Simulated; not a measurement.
# Ru2Si6V2, LDA: a self-consistent calculation at fixed positions

Program: an electronic-structure code (development build), plane waves with its own PAW datasets. The cell is a known structure type with other elements put in, then strained and with its atoms displaced. It was generated, and needn't be a real material.

## Input

Lengths are in Å, energies in eV and positions fractional. Keys for the starting density, mixing and convergence are left out.

```yaml
crystal:
  lattice:
    - [3.718512, -0.000233, 0.002924]
    - [1.859927, -10.724784, 0.003435]
    - [-0.002866, 0.00067, -3.640799]
  atoms:
    - { symbol: Ru, position: [0.186836, 0.587248, 0.799328] }
    - { symbol: Ru, position: [0.798412, 0.445874, 0.247022] }
    - { symbol: Si, position: [0.653979, 0.67215, 0.748065] }
    - { symbol: Si, position: [0.343379, 0.322879, 0.221503] }
    - { symbol: V, position: [0.924851, 0.14701, 0.781067] }
    - { symbol: V, position: [0.011698, 0.860487, 0.236538] }
    - { symbol: Si, position: [0.356991, 0.334281, 0.742669] }
    - { symbol: Si, position: [0.731871, 0.65382, 0.277299] }
    - { symbol: Si, position: [0.51988, 0.937637, 0.736635] }
    - { symbol: Si, position: [0.483915, 0.03506, 0.257356] }
kpoints:
  mp_grid: { grid: [5, 2, 5], shift: [0.0, 0.5, 0.5] }
magnetization:
  spin_polarized: false
scf:
  occupations: { method: gaussian, width: 0.0848 }
  lower_state_search: "off"
hamiltonian:
  pseudopotentials: { kind: paw }
  xc: lda
basis:
  ecutwfc: 420
```

## Result

- Free energy: -20874.6754 eV per cell, -2087.4675 eV per atom (its zero depends on the PAW datasets)
- Energy extrapolated to zero smearing: -20874.6607 eV per cell
- Valence electrons: 82
- k-points at the start of the run: 25
- Spin: not polarised

Electrons near each atom are the smooth valence density's integral over a sphere (radii in Å: Ru 1.40, Si 1.40, V 1.40). The spheres may overlap, only waves up to 11 Å⁻¹ are summed, and the values aren't ionic charges.

| Atom | Electrons |
|---|---|
| Ru 1 | 15.79 |
| Ru 2 | 15.53 |
| Si 3 | 5.57 |
| Si 4 | 4.90 |
| V 5 | 11.85 |
| V 6 | 12.05 |
| Si 7 | 4.51 |
| Si 8 | 4.94 |
| Si 9 | 3.91 |
| Si 10 | 3.92 |

Long-wave Fourier components of the smooth valence density, as its integral over the cell times exp(-iG·r), in electrons:

| h k l | d, Å | Re | Im |
|---|---|---|---|
| 0 1 0 | 10.725 | -12.4 | 2.92 |
| 0 2 0 | 5.362 | 10.6 | -2.83 |
| 1 1 0 | 3.664 | 10.1 | 2.83 |
| 1 0 0 | 3.664 | 19.0 | 4.45 |
| 0 0 1 | 3.641 | 5.96 | -0.68 |
| 0 3 0 | 3.575 | -13.0 | 3.94 |
| 0 1 -1 | 3.448 | -5.55 | -0.62 |
| 0 1 1 | 3.447 | 2.41 | 1.24 |
| 1 2 0 | 3.299 | -6.58 | 1.01 |
| 1 -1 0 | 3.299 | -5.01 | -1.40 |
| 0 2 -1 | 3.013 | -28.3 | 1.43 |
| 0 2 1 | 3.012 | 29.9 | -7.56 |
| 1 3 0 | 2.810 | -0.37 | -5.78 |
| 1 -2 0 | 2.810 | 6.12 | 3.22 |

This state isn't known to be the ground state.
